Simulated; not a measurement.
# Sr2F2Cl2, a composed functional: a self-consistent calculation at fixed positions

Program: an electronic-structure code (development build), plane waves with its own PAW datasets. The cell is strained, with displaced atoms. It was generated, and needn't be a real material.

## Input

Lengths are in Å, energies in eV and positions fractional. Keys for the starting density, mixing and convergence are left out.

```yaml
crystal:
  lattice:
    - [4.23597, 0.050953, 0.031595]
    - [0.050953, 4.122395, -0.002621]
    - [0.053282, -0.004421, 7.011331]
  atoms:
    - { symbol: Sr, position: [0.215365, 0.306406, 0.211966] }
    - { symbol: Sr, position: [0.783175, 0.672727, 0.786529] }
    - { symbol: F, position: [0.722756, 0.248153, 0.980577] }
    - { symbol: F, position: [0.252632, 0.705769, 0.011616] }
    - { symbol: Cl, position: [0.212216, 0.277694, 0.653934] }
    - { symbol: Cl, position: [0.790093, 0.760691, 0.359172] }
kpoints:
  mp_grid: { grid: [4, 5, 3], shift: [0.5, 0.0, 0.5] }
magnetization:
  spin_polarized: false
scf:
  occupations: { method: fermi_dirac }
  lower_state_search: "off"
hamiltonian:
  pseudopotentials: { kind: paw }
  xc: { exchange: r2scan, correlation: pbe }
basis:
  ecutwfc: 500
```

## Result

- Free energy: -10911.0976 eV per cell, -1818.5163 eV per atom (its zero depends on the PAW datasets)
- Energy extrapolated to zero smearing: -10911.0976 eV per cell
- Valence electrons: 48
- k-points at the start of the run: 30
- Spin: not polarised

Electrons near each atom are the smooth valence density's integral over a sphere (radii in Å: Sr 1.40, F 0.96, Cl 1.28). The spheres may overlap, only waves up to 11 Å⁻¹ are summed, and the values aren't ionic charges.

| Atom | Electrons |
|---|---|
| Sr 1 | 8.06 |
| Sr 2 | 8.09 |
| F 3 | 6.77 |
| F 4 | 6.78 |
| Cl 5 | 6.34 |
| Cl 6 | 6.31 |

Long-wave Fourier components of the smooth valence density, as its integral over the cell times exp(-iG·r), in electrons:

| h k l | d, Å | Re | Im |
|---|---|---|---|
| 0 0 1 | 7.011 | 9.88 | 0.68 |
| 1 0 0 | 4.235 | 4.02 | -0.09 |
| 0 1 0 | 4.122 | -7.32 | -0.50 |
| 1 0 1 | 3.649 | -6.90 | -0.59 |
| 1 0 -1 | 3.601 | 3.03 | -0.26 |
| 0 1 -1 | 3.555 | -0.67 | 0.76 |
| 0 1 1 | 3.551 | -4.07 | -2.03 |
| 0 0 2 | 3.505 | -0.37 | 0.68 |
| 1 1 0 | 2.990 | -5.17 | 2.71 |
| 1 -1 0 | 2.918 | 3.08 | 1.03 |
| 1 1 1 | 2.760 | 14.7 | 1.79 |
| 1 1 -1 | 2.741 | 9.49 | 1.62 |
| 1 0 2 | 2.720 | -14.3 | 0.09 |
| 1 -1 1 | 2.705 | -8.64 | -0.28 |

This state isn't known to be the ground state.
